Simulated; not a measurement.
# CdCN2, PBE: a self-consistent calculation at fixed positions

Program: an electronic-structure code (development build), plane waves with its own PAW datasets. The cell is strained, with displaced atoms. It was generated, and needn't be a real material.

## Input

Lengths are in Å, energies in eV and positions fractional. Keys for the starting density, mixing and convergence are left out.

```yaml
crystal:
  lattice:
    - [3.542185, -0.001752, -0.00233]
    - [-1.77261, 3.04564, -0.044462]
    - [-0.00219, -2.102218, 4.924631]
  atoms:
    - { symbol: Cd, position: [0.981739, 0.000146, 0.996309] }
    - { symbol: C, position: [0.522446, 0.015458, 0.506982] }
    - { symbol: "N", position: [0.392626, 0.816374, 0.240191] }
    - { symbol: "N", position: [0.605651, 0.174597, 0.754119] }
kpoints:
  mp_grid: { grid: [6, 6, 4], shift: [0.5, 0.5, 0.0] }
magnetization:
  spin_polarized: false
scf:
  occupations: { method: fermi_dirac }
  lower_state_search: "off"
hamiltonian:
  pseudopotentials: { kind: paw }
  xc: pbe
basis:
  ecutwfc: 420
```

## Result

- Free energy: -9272.7101 eV per cell, -2318.1775 eV per atom (its zero depends on the PAW datasets)
- Energy extrapolated to zero smearing: -9272.7101 eV per cell
- Valence electrons: 34
- k-points at the start of the run: 72
- Spin: not polarised

Electrons near each atom are the smooth valence density's integral over a sphere (radii in Å: Cd 1.40, C 1.06, N 1.02). The spheres may overlap, only waves up to 11 Å⁻¹ are summed, and the values aren't ionic charges.

| Atom | Electrons |
|---|---|
| Cd 1 | 18.71 |
| C 2 | 5.03 |
| N 3 | 5.17 |
| N 4 | 5.37 |

Long-wave Fourier components of the smooth valence density, as the integral over the cell of the density times exp(-iG·r), in electrons:

| h k l | d, Å | Re | Im |
|---|---|---|---|
| 0 0 1 | 4.893 | 14.2 | 0.48 |
| 0 1 -1 | 2.998 | 5.23 | -0.29 |
| 1 -1 0 | 2.990 | 5.04 | 1.77 |
| 1 0 0 | 2.986 | 5.84 | 1.82 |
| 1 0 -1 | 2.841 | 18.8 | 0.97 |
| 1 -1 1 | 2.841 | 17.5 | 1.59 |
| 0 1 0 | 2.782 | 17.5 | -0.14 |
| 0 0 2 | 2.446 | 7.46 | 0.17 |
| 0 1 -2 | 2.378 | 10.0 | -0.48 |
| 1 -1 -1 | 2.336 | 9.99 | 1.16 |
| 1 0 1 | 2.332 | 8.95 | 1.14 |
| 1 0 -2 | 2.136 | 12.6 | 0.58 |
| 1 -1 2 | 2.134 | 13.0 | 1.90 |
| 0 1 1 | 2.082 | 12.7 | 0.63 |

This state isn't known to be the ground state.
